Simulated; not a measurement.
# LaO3Al, r2SCAN: a self-consistent calculation at fixed positions

Program: an electronic-structure code (development build), plane waves with its own PAW datasets. The cell matches entry 5910090 of the Crystallography Open Database, at 1.076 times its volume per atom.

## Input

Lengths are in Å, energies in eV and positions fractional. Keys for the starting density, mixing and convergence are left out.

```yaml
crystal:
  lattice:
    - [3.873899, 0.0, 0.0]
    - [0.0, 3.873899, 0.0]
    - [0.0, 0.0, 3.873899]
  atoms:
    - { symbol: La, position: [0.5, 0.5, 0.5] }
    - { symbol: O, position: [0.5, 0.0, 0.0] }
    - { symbol: O, position: [0.0, 0.5, 0.0] }
    - { symbol: O, position: [0.0, 0.0, 0.5] }
    - { symbol: Al, position: [0.0, 0.0, 0.0] }
kpoints:
  mp_grid: { grid: [5, 5, 5], shift: [0.5, 0.5, 0.5] }
magnetization:
  spin_polarized: false
scf:
  occupations: { method: fermi_dirac, width: 0.0227 }
  lower_state_search: "off"
hamiltonian:
  pseudopotentials: { kind: paw }
  xc: r2scan
basis:
  ecutwfc: 500
```

## Result

- Free energy: -8520.9524 eV per cell, -1704.1905 eV per atom (its zero depends on the PAW datasets)
- Energy extrapolated to zero smearing: -8520.9524 eV per cell
- Valence electrons: 32
- k-points at the start of the run: 10
- Spin: not polarised

Electrons near each atom are the smooth valence density's integral over a sphere (radii in Å: La 1.40, O 0.95, Al 1.40). The spheres may overlap, only waves up to 11 Å⁻¹ are summed, and the values aren't ionic charges.

| Atom | Electrons |
|---|---|
| La 1 | 8.07 |
| O 2 | 5.80 |
| O 3 | 5.80 |
| O 4 | 5.80 |
| Al 5 | 3.54 |

Long-wave Fourier components of the smooth valence density, as its integral over the cell times exp(-iG·r), in electrons:

| h k l | d, Å | Re | Im |
|---|---|---|---|
| 0 0 1 | 3.874 | 0.49 | 0.00 |
| 0 1 0 | 3.874 | 0.49 | 0.00 |
| 1 0 0 | 3.874 | 0.49 | 0.00 |
| 0 1 1 | 2.739 | -0.66 | 0.00 |
| 0 1 -1 | 2.739 | -0.66 | 0.00 |
| 1 0 1 | 2.739 | -0.66 | 0.00 |
| 1 0 -1 | 2.739 | -0.66 | 0.00 |
| 1 1 0 | 2.739 | -0.66 | 0.00 |
| 1 -1 0 | 2.739 | -0.66 | 0.00 |
| 1 1 1 | 2.237 | -12.7 | 0.00 |
| 1 1 -1 | 2.237 | -12.7 | 0.00 |
| 1 -1 1 | 2.237 | -12.7 | 0.00 |
| 1 -1 -1 | 2.237 | -12.7 | 0.00 |
| 0 0 2 | 1.937 | 9.86 | 0.00 |

This state isn't known to be the ground state.
